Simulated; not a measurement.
# PdMn2RuN, PBE0: a self-consistent calculation at fixed positions

Program: an electronic-structure code (development build), plane waves with its own PAW datasets. The cell is a crystal's, with a point defect. It was generated, and needn't be a real material.

## Input

Lengths are in Å, energies in eV and positions fractional. Keys for the starting density, mixing and convergence are left out.

```yaml
crystal:
  lattice:
    - [4.020884, -0.044684, -0.058786]
    - [-0.044684, 3.973109, -0.015355]
    - [-0.058786, -0.015355, 3.875399]
  atoms:
    - { symbol: Pd, position: [0.973587, 0.028383, 0.981046], spin: -1.0 }
    - { symbol: Mn, position: [0.996164, 0.493836, 0.527275], spin: 4.5 }
    - { symbol: Ru, position: [0.486087, 0.996048, 0.46941], spin: -2.0 }
    - { symbol: Mn, position: [0.49345, 0.492354, 0.013098], spin: 4.5 }
    - { symbol: "N", position: [0.4846, 0.489496, 0.534716], spin: 0.0 }
kpoints:
  mp_grid: { grid: [3, 3, 3], shift: [0, 0, 0] }
magnetization:
  spin_polarized: true
scf:
  occupations: { method: fermi_dirac }
hamiltonian:
  pseudopotentials: { kind: paw }
  xc: pbe0
basis:
  ecutwfc: 420
```

## Result

The hybrid ran on the mesh above. Its free energy and density were then corrected to a 5×5×5 mesh, by adding the change that a PBE run showed between the two meshes.

- Free energy: -21035.8230 eV per cell, -4207.1646 eV per atom (its zero depends on the PAW datasets)
- Valence electrons: 69
- k-points at the start of the run: 14
- Spin: collinear
- Total spin moment of the cell: about 7.2 μB

Electrons near each atom are the smooth valence density's integral over a sphere (radii in Å: Pd 1.40, Mn 1.40, Ru 1.40, N 1.02). The spheres may overlap, only waves up to 11 Å⁻¹ are summed, and the values aren't ionic charges. The spin moments are the program's own, from other spheres that don't overlap.

| Atom | Electrons | Spin moment, μB |
|---|---|---|
| Pd 1 | 17.51 | 0.24 |
| Mn 2 | 14.67 | 3.54 |
| Ru 3 | 15.49 | -0.45 |
| Mn 4 | 14.90 | 3.29 |
| N 5 | 5.26 | -0.24 |

Long-wave Fourier components of the smooth valence density, as its integral over the cell times exp(-iG·r), in electrons:

| h k l | d, Å | Re | Im |
|---|---|---|---|
| 1 0 0 | 4.019 | -1.91 | 0.69 |
| 0 1 0 | 3.972 | -2.09 | -3.50 |
| 0 0 1 | 3.874 | -1.39 | 1.31 |
| 1 -1 0 | 2.857 | 4.55 | 3.40 |
| 1 0 -1 | 2.832 | 3.51 | -2.59 |
| 1 1 0 | 2.794 | 5.13 | -0.38 |
| 0 1 -1 | 2.785 | 4.48 | -0.04 |
| 0 1 1 | 2.762 | 5.16 | -4.04 |
| 1 0 1 | 2.748 | 2.50 | 6.95 |
| 1 -1 -1 | 2.317 | 30.5 | 2.42 |
| 1 1 -1 | 2.295 | 30.2 | 0.71 |
| 1 -1 1 | 2.283 | 29.0 | 3.90 |
| 1 1 1 | 2.238 | 29.3 | 2.26 |
| 2 0 0 | 2.009 | 29.9 | 4.82 |

A later search on this cell and these settings reached a state 36 meV per atom lower, so the state above isn't the ground state.
